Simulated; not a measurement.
# P2K4Be, a composed functional: a self-consistent calculation at fixed positions

Program: an electronic-structure code (development build), plane waves with its own PAW datasets. The cell is strained, with displaced atoms. It was generated, and needn't be a real material.

## Input

Lengths are in Å, energies in eV and positions fractional. Keys for the starting density, mixing and convergence are left out.

```yaml
crystal:
  lattice:
    - [5.632005, 0.032257, -0.021954]
    - [-2.788068, 4.933478, 0.033392]
    - [-0.051536, -3.260932, 8.632729]
  atoms:
    - { symbol: P, position: [0.076462, 0.151746, 0.23407] }
    - { symbol: P, position: [0.928312, 0.856493, 0.760757] }
    - { symbol: K, position: [0.375856, 0.763819, 0.136171] }
    - { symbol: K, position: [0.624423, 0.251945, 0.866135] }
    - { symbol: K, position: [0.207928, 0.412238, 0.624395] }
    - { symbol: K, position: [0.789023, 0.576336, 0.36597] }
    - { symbol: Be, position: [0.006724, 0.012517, 0.998389] }
kpoints:
  mp_grid: { grid: [4, 4, 2], shift: [0.5, 0.5, 0.0] }
magnetization:
  spin_polarized: false
scf:
  occupations: { method: fermi_dirac, width: 0.0554 }
  lower_state_search: "off"
hamiltonian:
  pseudopotentials: { kind: paw }
  xc: { exchange: { slater: 0.51, rpbe: 0.49 }, correlation: pbe }
basis:
  ecutwfc: 420
```

## Result

- Free energy: -7592.7644 eV per cell, -1084.6806 eV per atom (its zero depends on the PAW datasets)
- Energy extrapolated to zero smearing: -7592.7644 eV per cell
- Valence electrons: 48
- k-points at the start of the run: 16
- Spin: not polarised

Electrons near each atom are the smooth valence density's integral over a sphere (radii in Å: P 1.39, K 1.40, Be 1.31). The spheres may overlap, only waves up to 11 Å⁻¹ are summed, and the values aren't ionic charges.

| Atom | Electrons |
|---|---|
| P 1 | 4.37 |
| P 2 | 4.35 |
| K 3 | 7.83 |
| K 4 | 7.83 |
| K 5 | 7.82 |
| K 6 | 7.82 |
| Be 7 | 1.99 |

Long-wave Fourier components of the smooth valence density, as its integral over the cell times exp(-iG·r), in electrons:

| h k l | d, Å | Re | Im |
|---|---|---|---|
| 0 0 1 | 8.647 | 2.11 | -0.38 |
| 0 1 -1 | 4.853 | 0.86 | 0.06 |
| 1 0 0 | 4.831 | 1.53 | -0.12 |
| 1 -1 0 | 4.797 | 1.33 | -0.45 |
| 0 1 0 | 4.638 | -5.80 | -0.64 |
| 1 0 -1 | 4.603 | -6.14 | 0.08 |
| 1 -1 1 | 4.543 | -6.58 | 0.11 |
| 0 0 2 | 4.324 | -7.96 | -0.21 |
| 0 1 -2 | 3.917 | -7.41 | 0.35 |
| 1 -1 -1 | 3.916 | -7.05 | -1.01 |
| 1 0 1 | 3.915 | -7.05 | 0.33 |
| 0 1 1 | 3.598 | 17.1 | 0.21 |
| 1 0 -2 | 3.574 | 16.9 | -0.29 |
| 1 -1 2 | 3.531 | 16.5 | 0.54 |

This state isn't known to be the ground state.
